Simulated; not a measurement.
# LuRh, a composed functional: a self-consistent calculation at fixed positions

Program: an electronic-structure code (development build), plane waves with its own PAW datasets. The cell matches entry 2310896 of the Crystallography Open Database, at 0.977 times its volume per atom.

## Input

Lengths are in Å, energies in eV and positions fractional. Keys for the starting density, mixing and convergence are left out.

```yaml
crystal:
  lattice:
    - [3.30609058, 0.0, 0.0]
    - [0.0, 3.30609058, 0.0]
    - [0.0, 0.0, 3.30609058]
  atoms:
    - { symbol: Lu, position: [0.0, 0.0, 0.0] }
    - { symbol: Rh, position: [0.5, 0.5, 0.5] }
kpoints:
  mp_grid: { grid: [5, 5, 5], shift: [0.0, 0.0, 0.0] }
magnetization:
  spin_polarized: false
scf:
  occupations: { method: fermi_dirac }
  lower_state_search: "off"
hamiltonian:
  pseudopotentials: { kind: paw }
  xc: { exchange: r2scan, correlation: pbesol }
basis:
  ecutwfc: 500
```

## Result

- Free energy: -21180.7386 eV per cell, -10590.3693 eV per atom (its zero depends on the PAW datasets)
- Energy extrapolated to zero smearing: -21180.7373 eV per cell
- Valence electrons: 42
- k-points at the start of the run: 10
- Spin: not polarised

Electrons near each atom are the smooth valence density's integral over a sphere (radii in Å: Lu 1.40, Rh 1.40). The spheres may overlap, only waves up to 11 Å⁻¹ are summed, and the values aren't ionic charges.

| Atom | Electrons |
|---|---|
| Lu 1 | 23.06 |
| Rh 2 | 16.37 |

Long-wave Fourier components of the smooth valence density, as its integral over the cell times exp(-iG·r), in electrons:

| h k l | d, Å | Re | Im |
|---|---|---|---|
| 0 0 1 | 3.306 | 6.51 | 0.00 |
| 0 1 0 | 3.306 | 6.51 | 0.00 |
| 1 0 0 | 3.306 | 6.51 | 0.00 |
| 0 1 1 | 2.338 | 22.8 | 0.00 |
| 0 1 -1 | 2.338 | 22.8 | 0.00 |
| 1 0 1 | 2.338 | 22.8 | 0.00 |
| 1 0 -1 | 2.338 | 22.8 | 0.00 |
| 1 1 0 | 2.338 | 22.8 | 0.00 |
| 1 -1 0 | 2.338 | 22.8 | 0.00 |
| 1 1 1 | 1.909 | 5.87 | 0.00 |
| 1 1 -1 | 1.909 | 5.87 | 0.00 |
| 1 -1 1 | 1.909 | 5.87 | 0.00 |
| 1 -1 -1 | 1.909 | 5.87 | 0.00 |
| 0 0 2 | 1.653 | 14.6 | 0.00 |

This state isn't known to be the ground state.
